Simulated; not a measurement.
# Be4Li4P4, r2SCAN: a self-consistent calculation at fixed positions

Program: an electronic-structure code (development build), plane waves with its own PAW datasets. The cell is strained, with displaced atoms. It was generated, and needn't be a real material.

## Input

Lengths are in Å, energies in eV and positions fractional. Keys for the starting density, mixing and convergence are left out.

```yaml
crystal:
  lattice:
    - [3.655218, 0.106645, -6.090005]
    - [-0.018681, 3.681197, -0.075149]
    - [3.585399, -0.144006, 6.048139]
  atoms:
    - { symbol: Be, position: [0.99731, 0.955301, 0.00903] }
    - { symbol: Be, position: [0.498872, 0.015385, 0.505887] }
    - { symbol: Be, position: [0.282181, 0.457079, 0.274154] }
    - { symbol: Be, position: [0.751713, 0.436055, 0.70099] }
    - { symbol: Li, position: [0.416943, 0.962023, 0.054685] }
    - { symbol: Li, position: [0.942035, 0.937164, 0.623009] }
    - { symbol: Li, position: [0.312563, 0.478061, 0.65015] }
    - { symbol: Li, position: [0.816616, 0.46565, 0.208907] }
    - { symbol: P, position: [0.105775, 0.023852, 0.334677] }
    - { symbol: P, position: [0.669697, 0.000585, 0.897453] }
    - { symbol: P, position: [0.135943, 0.487616, 0.863269] }
    - { symbol: P, position: [0.608722, 0.504876, 0.403512] }
kpoints:
  mp_grid: { grid: [3, 5, 3], shift: [0.5, 0.0, 0.5] }
magnetization:
  spin_polarized: false
scf:
  occupations: { method: fermi_dirac }
  lower_state_search: "off"
hamiltonian:
  pseudopotentials: { kind: paw }
  xc: r2scan
basis:
  ecutwfc: 500
```

## Result

- Free energy: -4235.8813 eV per cell, -352.9901 eV per atom (its zero depends on the PAW datasets)
- Energy extrapolated to zero smearing: -4235.8804 eV per cell
- Valence electrons: 40
- k-points at the start of the run: 23
- Spin: not polarised

Electrons near each atom are the smooth valence density's integral over a sphere (radii in Å: Be 1.31, Li 1.40, P 1.39). The spheres may overlap, only waves up to 11 Å⁻¹ are summed, and the values aren't ionic charges.

| Atom | Electrons |
|---|---|
| Be 1 | 2.19 |
| Be 2 | 2.01 |
| Be 3 | 2.05 |
| Be 4 | 2.26 |
| Li 5 | 2.76 |
| Li 6 | 2.95 |
| Li 7 | 2.81 |
| Li 8 | 2.85 |
| P 9 | 4.72 |
| P 10 | 4.63 |
| P 11 | 4.62 |
| P 12 | 5.00 |

Long-wave Fourier components of the smooth valence density, as the integral over the cell of the density times exp(-iG·r), in electrons:

| h k l | d, Å | Re | Im |
|---|---|---|---|
| 1 0 0 | 6.250 | 0.75 | 0.17 |
| 0 0 1 | 6.185 | -0.35 | 0.26 |
| 1 0 -1 | 6.065 | 1.36 | -0.69 |
| 0 1 0 | 3.679 | -0.17 | -0.46 |
| 1 0 1 | 3.620 | 0.62 | 0.54 |
| 2 0 -1 | 3.548 | -1.23 | 1.22 |
| 1 0 -2 | 3.512 | -3.47 | 0.71 |
| 1 1 -1 | 3.204 | 2.56 | 2.47 |
| 0 1 -1 | 3.204 | 3.10 | 0.31 |
| 1 1 0 | 3.187 | 0.91 | 0.63 |
| 1 -1 0 | 3.154 | 1.16 | 0.37 |
| 2 0 0 | 3.125 | -0.65 | -1.81 |
| 0 1 1 | 3.121 | 1.74 | 0.32 |
| 0 0 2 | 3.092 | -0.57 | 1.38 |

This state isn't known to be the ground state.
